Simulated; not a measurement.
# F4P2N2, PBE: a self-consistent calculation at fixed positions

Program: an electronic-structure code (development build), plane waves with its own PAW datasets. The cell is strained, with displaced atoms. It was generated, and needn't be a real material.

## Input

Lengths are in Å, energies in eV and positions fractional. Keys for the starting density, mixing and convergence are left out.

```yaml
crystal:
  lattice:
    - [4.480207, 2.681996, 0.029206]
    - [4.511722, -2.732901, 0.020609]
    - [-0.02786, -0.007766, -4.945504]
  atoms:
    - { symbol: F, position: [0.415536, 0.822242, 0.923627] }
    - { symbol: F, position: [0.566869, 0.174933, 0.431164] }
    - { symbol: F, position: [0.173309, 0.579401, 0.928954] }
    - { symbol: F, position: [0.824297, 0.423199, 0.430554] }
    - { symbol: P, position: [0.136162, 0.867663, 0.001589] }
    - { symbol: P, position: [0.871787, 0.122433, 0.502795] }
    - { symbol: "N", position: [0.911343, 0.089425, 0.780929] }
    - { symbol: "N", position: [0.07528, 0.91177, 0.300364] }
kpoints:
  mp_grid: { grid: [4, 4, 4], shift: [0.5, 0.0, 0.0] }
magnetization:
  spin_polarized: false
scf:
  occupations: { method: fermi_dirac }
  lower_state_search: "off"
hamiltonian:
  pseudopotentials: { kind: paw }
  xc: pbe
basis:
  ecutwfc: 420
```

## Result

- Free energy: -5513.8176 eV per cell, -689.2272 eV per atom (its zero depends on the PAW datasets)
- Energy extrapolated to zero smearing: -5513.8176 eV per cell
- Valence electrons: 48
- k-points at the start of the run: 32
- Spin: not polarised

Electrons near each atom are the smooth valence density's integral over a sphere (radii in Å: F 0.96, P 1.39, N 1.02). The spheres may overlap, only waves up to 11 Å⁻¹ are summed, and the values aren't ionic charges.

| Atom | Electrons |
|---|---|
| F 1 | 6.95 |
| F 2 | 6.87 |
| F 3 | 6.90 |
| F 4 | 6.86 |
| P 5 | 10.70 |
| P 6 | 10.64 |
| N 7 | 5.66 |
| N 8 | 5.62 |

Long-wave Fourier components of the smooth valence density, as its integral over the cell times exp(-iG·r), in electrons:

| h k l | d, Å | Re | Im |
|---|---|---|---|
| 0 0 1 | 4.945 | -0.80 | 0.48 |
| 0 1 0 | 4.662 | 6.03 | 0.16 |
| 1 0 0 | 4.615 | 6.16 | -0.28 |
| 1 1 0 | 4.495 | 14.7 | 0.41 |
| 0 1 -1 | 3.397 | 2.20 | 15.6 |
| 1 0 -1 | 3.389 | -2.99 | -15.7 |
| 0 1 1 | 3.387 | -3.34 | 15.9 |
| 1 0 1 | 3.360 | 2.82 | -15.7 |
| 1 1 -1 | 3.345 | -0.25 | -0.59 |
| 1 1 1 | 3.308 | 0.65 | 0.42 |
| 1 -1 0 | 2.707 | -13.7 | -0.36 |
| 1 2 0 | 2.635 | 11.1 | 0.95 |
| 2 1 0 | 2.610 | 11.4 | -0.10 |
| 0 0 2 | 2.473 | 8.50 | 17.8 |

This state isn't known to be the ground state.
